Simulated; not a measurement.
# Bi2LaNi2, PBE: a self-consistent calculation at fixed positions

Program: an electronic-structure code (development build), plane waves with its own PAW datasets. The cell is a known structure type with other elements put in, then strained and with its atoms displaced. It was generated, and needn't be a real material.

## Input

Lengths are in Å, energies in eV and positions fractional. Keys for the starting density, mixing and convergence are left out.

```yaml
crystal:
  lattice:
    - [-0.049857, 4.585807, -0.02286]
    - [4.635577, -0.049857, 0.045145]
    - [2.241299, 2.294084, -5.338032]
  atoms:
    - { symbol: Bi, position: [0.372754, 0.336625, 0.259437] }
    - { symbol: Bi, position: [0.656688, 0.679686, 0.725651] }
    - { symbol: La, position: [0.948388, 0.951669, 0.00859] }
    - { symbol: Ni, position: [0.723332, 0.203886, 0.525862] }
    - { symbol: Ni, position: [0.23245, 0.693766, 0.538562] }
kpoints:
  mp_grid: { grid: [4, 4, 4], shift: [0.5, 0.0, 0.0] }
magnetization:
  spin_polarized: false
scf:
  occupations: { method: fermi_dirac }
  lower_state_search: "off"
hamiltonian:
  pseudopotentials: { kind: paw }
  xc: pbe
basis:
  ecutwfc: 420
```

## Result

- Free energy: -42723.2951 eV per cell, -8544.6590 eV per atom (its zero depends on the PAW datasets)
- Energy extrapolated to zero smearing: -42723.2508 eV per cell
- Valence electrons: 77
- k-points at the start of the run: 32
- Spin: not polarised

Electrons near each atom are the smooth valence density's integral over a sphere (radii in Å: Bi 1.40, La 1.40, Ni 1.38). The spheres may overlap, only waves up to 11 Å⁻¹ are summed, and the values aren't ionic charges.

| Atom | Electrons |
|---|---|
| Bi 1 | 13.01 |
| Bi 2 | 13.22 |
| La 3 | 8.18 |
| Ni 4 | 17.75 |
| Ni 5 | 17.62 |

Long-wave Fourier components of the smooth valence density, as its integral over the cell times exp(-iG·r), in electrons:

| h k l | d, Å | Re | Im |
|---|---|---|---|
| 0 0 1 | 5.348 | -27.0 | 6.07 |
| 0 1 0 | 4.282 | -4.94 | 2.10 |
| 1 0 1 | 4.229 | -6.78 | 2.26 |
| 0 1 1 | 4.223 | -11.6 | 1.62 |
| 1 0 0 | 4.199 | -8.14 | 3.09 |
| 1 -1 0 | 3.295 | -6.35 | 4.59 |
| 1 1 1 | 3.225 | -7.43 | -6.39 |
| 0 1 -1 | 2.853 | 18.8 | 0.88 |
| 1 -1 1 | 2.831 | 23.8 | -10.1 |
| 1 0 2 | 2.828 | 12.2 | 1.57 |
| 1 0 -1 | 2.802 | 15.1 | -0.52 |
| 0 1 2 | 2.800 | 14.1 | 0.98 |
| 1 -1 -1 | 2.780 | 30.8 | 0.66 |
| 1 1 0 | 2.770 | 20.7 | 14.5 |

This state isn't known to be the ground state.
